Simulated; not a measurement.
# La2Al2O6, r2SCAN: a self-consistent calculation at fixed positions

Program: an electronic-structure code (development build), plane waves with its own PAW datasets. The cell matches entry 1508503 of the Crystallography Open Database, at 1.031 times its volume per atom.

## Input

Lengths are in Å, energies in eV and positions fractional. Keys for the starting density, mixing and convergence are left out.

```yaml
crystal:
  lattice:
    - [2.72061722, 1.57074934, 4.44166117]
    - [-2.72061722, 1.57074934, 4.44166117]
    - [0.0, -3.14150879, 4.44166117]
  atoms:
    - { symbol: La, position: [0.25, 0.25, 0.25] }
    - { symbol: La, position: [0.75, 0.75, 0.75] }
    - { symbol: Al, position: [0.0, 0.0, 0.0] }
    - { symbol: Al, position: [0.5, 0.5, 0.5] }
    - { symbol: O, position: [0.7616, 0.7384, 0.25] }
    - { symbol: O, position: [0.25, 0.7616, 0.7384] }
    - { symbol: O, position: [0.7384, 0.25, 0.7616] }
    - { symbol: O, position: [0.2384, 0.2616, 0.75] }
    - { symbol: O, position: [0.75, 0.2384, 0.2616] }
    - { symbol: O, position: [0.2616, 0.75, 0.2384] }
kpoints:
  mp_grid: { grid: [4, 4, 4], shift: [0.0, 0.0, 0.0] }
magnetization:
  spin_polarized: false
scf:
  occupations: { method: fermi_dirac }
  lower_state_search: "off"
hamiltonian:
  pseudopotentials: { kind: paw }
  xc: r2scan
basis:
  ecutwfc: 500
```

## Result

- Free energy: -17042.0750 eV per cell, -1704.2075 eV per atom (its zero depends on the PAW datasets)
- Energy extrapolated to zero smearing: -17042.0750 eV per cell
- Valence electrons: 64
- k-points at the start of the run: 13
- Spin: not polarised

Electrons near each atom are the smooth valence density's integral over a sphere (radii in Å: La 1.40, Al 1.40, O 0.95). The spheres may overlap, only waves up to 11 Å⁻¹ are summed, and the values aren't ionic charges.

| Atom | Electrons |
|---|---|
| La 1 | 8.09 |
| La 2 | 8.09 |
| Al 3 | 3.67 |
| Al 4 | 3.67 |
| O 5 | 5.81 |
| O 6 | 5.81 |
| O 7 | 5.81 |
| O 8 | 5.81 |
| O 9 | 5.81 |
| O 10 | 5.81 |

Long-wave Fourier components of the smooth valence density, as its integral over the cell times exp(-iG·r), in electrons:

| h k l | d, Å | Re | Im |
|---|---|---|---|
| 0 1 1 | 3.847 | 0.94 | 0.00 |
| 1 1 0 | 3.847 | 0.94 | 0.00 |
| 1 0 1 | 3.847 | 0.94 | 0.00 |
| 0 1 -1 | 2.721 | -1.42 | 0.00 |
| 1 0 -1 | 2.721 | -1.42 | 0.00 |
| 1 -1 0 | 2.721 | -1.42 | 0.00 |
| 1 2 1 | 2.720 | -1.33 | 0.00 |
| 2 1 1 | 2.720 | -1.33 | 0.00 |
| 1 1 2 | 2.720 | -1.33 | 0.00 |
| 0 2 1 | 2.320 | -2.16 | 0.00 |
| 1 2 0 | 2.320 | 2.16 | 0.00 |
| 0 1 2 | 2.320 | 2.16 | 0.00 |
| 2 1 0 | 2.320 | -2.16 | 0.00 |
| 2 0 1 | 2.320 | 2.16 | 0.00 |

This state isn't known to be the ground state.
